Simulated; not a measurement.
# La2NiAs4, r2SCAN: a self-consistent calculation at fixed positions

Program: an electronic-structure code (development build), plane waves with its own PAW datasets. The cell is a known structure type with other elements put in, then strained and with its atoms displaced. It was generated, and needn't be a real material.

## Input

Lengths are in Å, energies in eV and positions fractional. Keys for the starting density, mixing and convergence are left out.

```yaml
crystal:
  lattice:
    - [0.013086, 4.392059, 0.004585]
    - [4.379085, 0.013086, 0.003307]
    - [2.190682, 2.19508, -7.177139]
  atoms:
    - { symbol: La, position: [0.346257, 0.360005, 0.275737] }
    - { symbol: La, position: [0.643929, 0.628293, 0.712701] }
    - { symbol: Ni, position: [0.98173, 0.007973, 0.028461] }
    - { symbol: As, position: [0.477146, 0.978739, 0.016728] }
    - { symbol: As, position: [0.014732, 0.51153, 0.998622] }
    - { symbol: As, position: [0.172326, 0.177774, 0.641731] }
    - { symbol: As, position: [0.821506, 0.784101, 0.347429] }
kpoints:
  mp_grid: { grid: [4, 4, 3], shift: [0.0, 0.5, 0.5] }
magnetization:
  spin_polarized: false
scf:
  occupations: { method: fermi_dirac }
  lower_state_search: "off"
hamiltonian:
  pseudopotentials: { kind: paw }
  xc: r2scan
basis:
  ecutwfc: 500
```

## Result

- Free energy: -37837.2368 eV per cell, -5405.3195 eV per atom (its zero depends on the PAW datasets)
- Energy extrapolated to zero smearing: -37837.1659 eV per cell
- Valence electrons: 100
- k-points at the start of the run: 24
- Spin: not polarised

Electrons near each atom are the smooth valence density's integral over a sphere (radii in Å: La 1.40, Ni 1.38, As 1.40). The spheres may overlap, only waves up to 11 Å⁻¹ are summed, and the values aren't ionic charges.

| Atom | Electrons |
|---|---|
| La 1 | 8.44 |
| La 2 | 8.35 |
| Ni 3 | 18.55 |
| As 4 | 14.54 |
| As 5 | 14.53 |
| As 6 | 14.18 |
| As 7 | 14.32 |

Long-wave Fourier components of the smooth valence density, as its integral over the cell times exp(-iG·r), in electrons:

| h k l | d, Å | Re | Im |
|---|---|---|---|
| 0 0 1 | 7.181 | 24.1 | -5.06 |
| 1 0 0 | 4.202 | 18.8 | -1.13 |
| 1 0 1 | 4.198 | 17.5 | -2.43 |
| 0 1 0 | 4.190 | 14.8 | 2.30 |
| 0 1 1 | 4.187 | 20.8 | -0.88 |
| 0 0 2 | 3.591 | 20.2 | -8.43 |
| 1 0 -1 | 3.240 | 1.05 | 0.64 |
| 0 1 -1 | 3.234 | 1.36 | 3.43 |
| 1 0 2 | 3.233 | 0.57 | -4.49 |
| 0 1 2 | 3.229 | 0.16 | -8.90 |
| 1 1 1 | 3.110 | 22.1 | 2.66 |
| 1 -1 0 | 3.092 | 21.7 | 0.32 |
| 1 1 0 | 2.857 | -20.7 | -2.15 |
| 1 1 2 | 2.852 | -17.6 | -5.31 |

This state isn't known to be the ground state.
